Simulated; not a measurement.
# O6AuMoSr2, PBE with spin-orbit coupling: a self-consistent calculation at fixed positions

Program: an electronic-structure code (development build), plane waves with its own PAW datasets. The cell is a known structure type with other elements put in, at an estimated volume. It was generated, and needn't be a real material.

## Input

Lengths are in Å, energies in eV and positions fractional. Keys for the starting density, mixing and convergence are left out.

```yaml
crystal:
  lattice:
    - [0.0, 5.683687, 0.0]
    - [5.683687, 0.0, 0.0]
    - [2.841843, 2.841843, -4.0433]
  atoms:
    - { symbol: O, position: [0.2426, 0.2426, 0.5148] }
    - { symbol: O, position: [0.7574, 0.7574, 0.4852] }
    - { symbol: Au, position: [0.5, 0.5, 0.0] }
    - { symbol: Mo, position: [0.0, 0.0, 0.0] }
    - { symbol: Sr, position: [0.75, 0.25, 0.5] }
    - { symbol: Sr, position: [0.25, 0.75, 0.5] }
    - { symbol: O, position: [0.2187, 0.2689, 0.0] }
    - { symbol: O, position: [0.2689, 0.7813, 0.0] }
    - { symbol: O, position: [0.7813, 0.7311, 0.0] }
    - { symbol: O, position: [0.7311, 0.2187, 0.0] }
kpoints:
  mp_grid: { grid: [4, 4, 5], shift: [0.0, 0.0, 0.0] }
magnetization:
  noncollinear: true
  spin_orbit: true
scf:
  occupations: { method: fermi_dirac }
hamiltonian:
  pseudopotentials: { kind: paw_fr }
  xc: pbe
basis:
  ecutwfc: 420
```

## Result

- Free energy: -28641.0511 eV per cell, -2864.1051 eV per atom (its zero depends on the PAW datasets)
- Energy extrapolated to zero smearing: -28640.9698 eV per cell
- Valence electrons: 89
- k-points at the start of the run: 42
- Spin: spinor wavefunctions, with every site's spin moment under 0.01 μB

Electrons near each atom are the smooth valence density's integral over a sphere (radii in Å: O 0.95, Au 1.40, Mo 1.40, Sr 1.40). The spheres may overlap, only waves up to 11 Å⁻¹ are summed, and the values aren't ionic charges.

| Atom | Electrons |
|---|---|
| O 1 | 5.71 |
| O 2 | 5.71 |
| Au 3 | 18.29 |
| Mo 4 | 13.42 |
| Sr 5 | 8.00 |
| Sr 6 | 8.00 |
| O 7 | 5.71 |
| O 8 | 5.71 |
| O 9 | 5.71 |
| O 10 | 5.71 |

Long-wave Fourier components of the smooth valence density, as its integral over the cell times exp(-iG·r), in electrons:

| h k l | d, Å | Re | Im |
|---|---|---|---|
| 0 1 0 | 4.650 | -3.41 | 0.00 |
| 1 0 0 | 4.650 | -3.41 | 0.00 |
| 0 1 1 | 4.650 | -3.41 | 0.00 |
| 1 0 1 | 4.650 | -3.41 | 0.00 |
| 0 0 1 | 4.043 | 21.9 | 0.00 |
| 1 1 1 | 4.019 | 21.3 | 0.00 |
| 1 -1 0 | 4.019 | 21.3 | 0.00 |
| 1 1 0 | 2.850 | 17.8 | 0.00 |
| 1 -1 1 | 2.850 | 17.8 | 0.00 |
| 1 -1 -1 | 2.850 | 17.8 | 0.00 |
| 1 1 2 | 2.850 | 17.8 | 0.00 |
| 0 2 1 | 2.842 | 19.1 | 0.00 |
| 2 0 1 | 2.842 | 19.1 | 0.00 |
| 0 1 -1 | 2.436 | -4.00 | 0.00 |

This state isn't known to be the ground state.
